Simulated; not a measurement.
# Br5Cr2Cs2, RPBE with spin-orbit coupling: a self-consistent calculation at fixed positions

Program: an electronic-structure code (development build), plane waves with its own PAW datasets. The cell is a crystal's, with a point defect. It was generated, and needn't be a real material.

## Input

Lengths are in Å, energies in eV and positions fractional. Keys for the starting density, mixing and convergence are left out.

```yaml
crystal:
  lattice:
    - [3.854184, 6.774591, -0.215947]
    - [-3.787132, 6.735878, -0.219251]
    - [0.002833, -0.215433, 6.793807]
  atoms:
    - { symbol: Br, position: [0.169215, 0.661794, 0.280525] }
    - { symbol: Br, position: [0.297651, 0.849288, 0.766513] }
    - { symbol: Br, position: [0.830695, 0.340875, 0.795973] }
    - { symbol: Br, position: [0.678972, 0.166084, 0.269502] }
    - { symbol: Br, position: [0.803442, 0.853325, 0.786283] }
    - { symbol: Cr, position: [0.996163, 0.023118, 0.021202] }
    - { symbol: Cr, position: [0.987596, 0.023963, 0.474057] }
    - { symbol: Cs, position: [0.380418, 0.29511, 0.779047] }
    - { symbol: Cs, position: [0.671996, 0.642758, 0.241226] }
kpoints:
  mp_grid: { grid: [3, 3, 3], shift: [0.0, 0.0, 0.5] }
magnetization:
  noncollinear: true
  spin_orbit: true
scf:
  occupations: { method: cold, width: 0.0203 }
hamiltonian:
  pseudopotentials: { kind: paw_fr }
  xc: rpbe
total_charge: 1
basis:
  ecutwfc: 420
```

## Result

- Free energy: -32091.1921 eV per cell, -3565.6880 eV per atom (its zero depends on the PAW datasets)
- Energy extrapolated to zero smearing: -32091.1917 eV per cell
- Valence electrons: 80
- k-points at the start of the run: 14
- Spin: spinor wavefunctions, with every site's spin moment under 0.01 μB

Electrons near each atom are the smooth valence density's integral over a sphere (radii in Å: Br 1.40, Cr 1.40, Cs 1.40). The spheres may overlap, only waves up to 11 Å⁻¹ are summed, and the values aren't ionic charges.

| Atom | Electrons |
|---|---|
| Br 1 | 6.00 |
| Br 2 | 6.02 |
| Br 3 | 6.02 |
| Br 4 | 6.07 |
| Br 5 | 6.01 |
| Cr 6 | 12.68 |
| Cr 7 | 12.73 |
| Cs 8 | 6.69 |
| Cs 9 | 6.68 |

Long-wave Fourier components of the smooth valence density, as its integral over the cell times exp(-iG·r), in electrons:

| h k l | d, Å | Re | Im |
|---|---|---|---|
| 0 0 1 | 6.783 | 3.54 | 1.95 |
| 1 1 0 | 6.745 | 28.5 | 2.61 |
| 1 0 0 | 6.677 | 20.3 | 8.00 |
| 0 1 0 | 6.620 | 22.3 | -0.35 |
| 1 1 -1 | 4.943 | -3.17 | 4.47 |
| 1 0 -1 | 4.833 | -5.12 | 3.76 |
| 0 1 -1 | 4.817 | -5.22 | -2.81 |
| 1 0 1 | 4.688 | 4.83 | -1.52 |
| 0 1 1 | 4.663 | 5.08 | 1.03 |
| 1 1 1 | 4.637 | 1.05 | -8.29 |
| 2 1 0 | 3.892 | 26.3 | -4.00 |
| 1 2 0 | 3.858 | 25.1 | -2.96 |
| 1 -1 0 | 3.821 | 16.6 | 1.38 |
| 2 1 -1 | 3.459 | -3.68 | 5.03 |

This state isn't known to be the ground state.
